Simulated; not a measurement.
# Pb3Th, a composed functional: a self-consistent calculation at fixed positions

Program: an electronic-structure code (development build), plane waves with its own PAW datasets. The cell is a known structure type with other elements put in, at an estimated volume, with no exact symmetry. It was generated, and needn't be a real material.

## Input

Lengths are in Å, energies in eV and positions fractional. Keys for the starting density, mixing and convergence are left out.

```yaml
crystal:
  lattice:
    - [4.8713824, -0.06083602, -0.06566265]
    - [-0.06083602, 4.74123697, -0.03737564]
    - [-0.06566265, -0.03737564, 4.76305407]
  atoms:
    - { symbol: Pb, position: [0.977714, 0.493192, 0.471716] }
    - { symbol: Pb, position: [0.435349, 0.981443, 0.505719] }
    - { symbol: Pb, position: [0.459281, 0.493826, 0.030688] }
    - { symbol: Th, position: [0.055917, 0.035971, 0.006288] }
kpoints:
  mp_grid: { grid: [4, 4, 4], shift: [0.0, 0.5, 0.0] }
magnetization:
  spin_polarized: false
scf:
  occupations: { method: fermi_dirac }
  lower_state_search: "off"
hamiltonian:
  pseudopotentials: { kind: paw }
  xc:
    exchange: { pbe: { weight: 1.0, kappa: 0.483, mu: 0.1623 } }
    correlation: lyp
basis:
  ecutwfc: 420
```

## Result

- Free energy: -48430.6322 eV per cell, -12107.6581 eV per atom (its zero depends on the PAW datasets)
- Energy extrapolated to zero smearing: -48430.5899 eV per cell
- Valence electrons: 54
- k-points at the start of the run: 32
- Spin: not polarised

Electrons near each atom are the smooth valence density's integral over a sphere (radii in Å: Pb 1.40, Th 1.40). The spheres may overlap, only waves up to 11 Å⁻¹ are summed, and the values aren't ionic charges.

| Atom | Electrons |
|---|---|
| Pb 1 | 12.20 |
| Pb 2 | 12.23 |
| Pb 3 | 12.24 |
| Th 4 | 8.68 |

Long-wave Fourier components of the smooth valence density, as its integral over the cell times exp(-iG·r), in electrons:

| h k l | d, Å | Re | Im |
|---|---|---|---|
| 1 0 0 | 4.869 | -2.58 | -8.11 |
| 0 0 1 | 4.761 | -3.29 | -3.83 |
| 0 1 0 | 4.740 | -3.53 | -1.30 |
| 1 0 -1 | 3.452 | -3.92 | -1.30 |
| 1 -1 0 | 3.441 | -3.54 | -2.11 |
| 0 1 -1 | 3.387 | -3.55 | -5.23 |
| 1 0 1 | 3.358 | -4.28 | -2.01 |
| 1 1 0 | 3.353 | -3.70 | -5.92 |
| 0 1 1 | 3.332 | -4.02 | 1.16 |
| 1 -1 -1 | 2.799 | 23.1 | 4.13 |
| 1 1 -1 | 2.782 | 21.5 | 5.22 |
| 1 -1 1 | 2.779 | 23.3 | 3.20 |
| 1 1 1 | 2.703 | 21.1 | 4.36 |
| 2 0 0 | 2.434 | 16.3 | 7.13 |

This state isn't known to be the ground state.
